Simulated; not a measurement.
# O4Ni2Na4, a composed functional: a self-consistent calculation at fixed positions

Program: an electronic-structure code (development build), plane waves with its own PAW datasets. The cell is a crystal's, with a point defect. It was generated, and needn't be a real material.

## Input

Lengths are in Å, energies in eV and positions fractional. Keys for the starting density, mixing and convergence are left out.

```yaml
crystal:
  lattice:
    - [2.704299, -0.019614, 0.016271]
    - [1.387412, -5.116107, -0.04926]
    - [-0.047776, -0.093735, -8.093378]
  atoms:
    - { symbol: O, position: [0.108352, 0.751477, 0.998771] }
    - { symbol: Ni, position: [0.863336, 0.24594, 0.501563] }
    - { symbol: Na, position: [0.407551, 0.208679, 0.15873] }
    - { symbol: Na, position: [0.606319, 0.78782, 0.651401] }
    - { symbol: Na, position: [0.142291, 0.701141, 0.32671] }
    - { symbol: Na, position: [0.824824, 0.300938, 0.817234] }
    - { symbol: O, position: [0.472617, 0.040544, 0.404183] }
    - { symbol: Ni, position: [0.506661, 0.969456, 0.901798] }
    - { symbol: O, position: [0.298012, 0.447576, 0.601681] }
    - { symbol: O, position: [0.703364, 0.55287, 0.097311] }
kpoints:
  mp_grid: { grid: [7, 4, 3], shift: [0.5, 0.5, 0.5] }
magnetization:
  spin_polarized: false
scf:
  occupations: { method: methfessel_paxton, width: 0.0158 }
  lower_state_search: "off"
hamiltonian:
  pseudopotentials: { kind: paw }
  xc: { exchange: rpbe, correlation: none }
basis:
  ecutwfc: 420
```

## Result

- Free energy: -19769.7938 eV per cell, -1976.9794 eV per atom (its zero depends on the PAW datasets)
- Energy extrapolated to zero smearing: -19769.7938 eV per cell
- Valence electrons: 96
- k-points at the start of the run: 42
- Spin: not polarised

Electrons near each atom are the smooth valence density's integral over a sphere (radii in Å: O 0.95, Ni 1.38, Na 1.40). The spheres may overlap, only waves up to 11 Å⁻¹ are summed, and the values aren't ionic charges.

| Atom | Electrons |
|---|---|
| O 1 | 5.52 |
| Ni 2 | 18.53 |
| Na 3 | 8.67 |
| Na 4 | 8.70 |
| Na 5 | 8.48 |
| Na 6 | 8.81 |
| O 7 | 5.72 |
| Ni 8 | 18.10 |
| O 9 | 5.73 |
| O 10 | 5.51 |

Long-wave Fourier components of the smooth valence density, as its integral over the cell times exp(-iG·r), in electrons:

| h k l | d, Å | Re | Im |
|---|---|---|---|
| 0 0 1 | 8.091 | -2.83 | 7.02 |
| 0 1 0 | 5.105 | 10.3 | -8.96 |
| 0 1 1 | 4.363 | 8.42 | 18.0 |
| 0 1 -1 | 4.273 | 7.43 | 6.76 |
| 0 0 2 | 4.046 | 15.7 | 7.09 |
| 0 1 2 | 3.207 | 3.08 | 11.5 |
| 0 1 -2 | 3.136 | 7.15 | -26.8 |
| 0 0 3 | 2.697 | -10.9 | 8.54 |
| 1 1 0 | 2.623 | -6.35 | -5.36 |
| 1 0 0 | 2.605 | -11.1 | 7.97 |
| 0 2 0 | 2.552 | -15.6 | 2.11 |
| 1 1 -1 | 2.500 | -25.0 | 6.82 |
| 1 0 -1 | 2.492 | -1.14 | 1.05 |
| 1 1 1 | 2.491 | -1.69 | -0.90 |

This state isn't known to be the ground state.
